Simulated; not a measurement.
# F6KVRe2, a composed functional: a self-consistent calculation at fixed positions

Program: an electronic-structure code (development build), plane waves with its own PAW datasets. The cell is a known structure type with other elements put in, at an estimated volume. It was generated, and needn't be a real material.

## Input

Lengths are in Å, energies in eV and positions fractional. Keys for the starting density, mixing and convergence are left out.

```yaml
crystal:
  lattice:
    - [0.0, 3.98972, 3.98972]
    - [3.98972, 0.0, 3.98972]
    - [3.98972, 3.98972, 0.0]
  atoms:
    - { symbol: F, position: [0.785, 0.215, 0.215] }
    - { symbol: F, position: [0.215, 0.785, 0.215] }
    - { symbol: F, position: [0.215, 0.785, 0.785] }
    - { symbol: F, position: [0.785, 0.215, 0.785] }
    - { symbol: F, position: [0.215, 0.215, 0.785] }
    - { symbol: F, position: [0.785, 0.785, 0.215] }
    - { symbol: K, position: [0.5, 0.5, 0.5] }
    - { symbol: V, position: [0.0, 0.0, 0.0] }
    - { symbol: Re, position: [0.25, 0.25, 0.25] }
    - { symbol: Re, position: [0.75, 0.75, 0.75] }
kpoints:
  mp_grid: { grid: [4, 4, 4], shift: [0.0, 0.0, 0.0] }
magnetization:
  spin_polarized: false
scf:
  occupations: { method: fermi_dirac }
  lower_state_search: "off"
hamiltonian:
  pseudopotentials: { kind: paw }
  xc: { exchange: r2scan, correlation: pbe }
basis:
  ecutwfc: 500
```

## Result

- Free energy: -31059.0407 eV per cell, -3105.9041 eV per atom (its zero depends on the PAW datasets)
- Energy extrapolated to zero smearing: -31058.6999 eV per cell
- Valence electrons: 94
- k-points at the start of the run: 8
- Spin: not polarised

Electrons near each atom are the smooth valence density's integral over a sphere (radii in Å: F 0.96, K 1.40, V 1.40, Re 1.40). The spheres may overlap, only waves up to 11 Å⁻¹ are summed, and the values aren't ionic charges.

| Atom | Electrons |
|---|---|
| F 1 | 6.84 |
| F 2 | 6.84 |
| F 3 | 6.84 |
| F 4 | 6.84 |
| F 5 | 6.84 |
| F 6 | 6.84 |
| K 7 | 8.22 |
| V 8 | 16.46 |
| Re 9 | 13.07 |
| Re 10 | 13.07 |

Long-wave Fourier components of the smooth valence density, as its integral over the cell times exp(-iG·r), in electrons:

| h k l | d, Å | Re | Im |
|---|---|---|---|
| 0 0 1 | 4.607 | 11.7 | 0.00 |
| 0 1 0 | 4.607 | 11.7 | 0.00 |
| 1 0 0 | 4.607 | 11.7 | 0.00 |
| 1 1 1 | 4.607 | 11.7 | 0.00 |
| 0 1 1 | 3.990 | 8.41 | 0.00 |
| 1 0 1 | 3.990 | 8.41 | 0.00 |
| 1 1 0 | 3.990 | 8.41 | 0.00 |
| 1 2 1 | 2.821 | 19.5 | 0.00 |
| 2 1 1 | 2.821 | 19.5 | 0.00 |
| 0 1 -1 | 2.821 | 19.5 | 0.00 |
| 1 0 -1 | 2.821 | 19.5 | 0.00 |
| 1 1 2 | 2.821 | 19.5 | 0.00 |
| 1 -1 0 | 2.821 | 19.5 | 0.00 |
| 0 1 2 | 2.406 | 1.24 | 0.00 |

This state isn't known to be the ground state.
